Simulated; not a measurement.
# PrAg, r2SCAN: a self-consistent calculation at fixed positions

Program: an electronic-structure code (development build), plane waves with its own PAW datasets. The cell matches entry 1509512 of the Crystallography Open Database, at 0.998 times its volume per atom.

## Input

Lengths are in Å, energies in eV and positions fractional. Keys for the starting density, mixing and convergence are left out.

```yaml
crystal:
  lattice:
    - [3.73296027, 0.0, 0.0]
    - [0.0, 3.73296027, 0.0]
    - [0.0, 0.0, 3.73296027]
  atoms:
    - { symbol: Pr, position: [0.5, 0.5, 0.5] }
    - { symbol: Ag, position: [0.0, 0.0, 0.0] }
kpoints:
  mp_grid: { grid: [5, 5, 5], shift: [0.0, 0.0, 0.0] }
magnetization:
  spin_polarized: false
scf:
  occupations: { method: tetrahedron }
hamiltonian:
  pseudopotentials: { kind: paw }
  xc: r2scan
basis:
  ecutwfc: 500
```

## Result

- Free energy: -14551.4536 eV per cell, -7275.7268 eV per atom (its zero depends on the PAW datasets)
- Valence electrons: 32
- k-points at the start of the run: 63 (the crystal's symmetry wasn't imposed)
- Spin: not polarised

Electrons near each atom are the smooth valence density's integral over a sphere (radii in Å: Pr 1.40, Ag 1.40). The spheres may overlap, only waves up to 11 Å⁻¹ are summed, and the values aren't ionic charges.

| Atom | Electrons |
|---|---|
| Pr 1 | 10.37 |
| Ag 2 | 18.14 |

Long-wave Fourier components of the smooth valence density, as its integral over the cell times exp(-iG·r), in electrons:

| h k l | d, Å | Re | Im |
|---|---|---|---|
| 0 0 1 | 3.733 | 7.29 | 0.00 |
| 0 1 0 | 3.733 | 7.29 | 0.00 |
| 1 0 0 | 3.733 | 7.29 | 0.00 |
| 0 1 1 | 2.640 | 15.9 | 0.00 |
| 0 1 -1 | 2.640 | 15.9 | 0.00 |
| 1 0 1 | 2.640 | 15.9 | 0.00 |
| 1 0 -1 | 2.640 | 15.9 | 0.00 |
| 1 1 0 | 2.640 | 15.9 | 0.00 |
| 1 -1 0 | 2.640 | 15.9 | 0.00 |
| 1 1 1 | 2.155 | 5.96 | 0.00 |
| 1 1 -1 | 2.155 | 5.96 | 0.00 |
| 1 -1 1 | 2.155 | 5.96 | 0.00 |
| 1 -1 -1 | 2.155 | 5.96 | 0.00 |
| 0 0 2 | 1.867 | 9.43 | 0.00 |

This state isn't known to be the ground state.
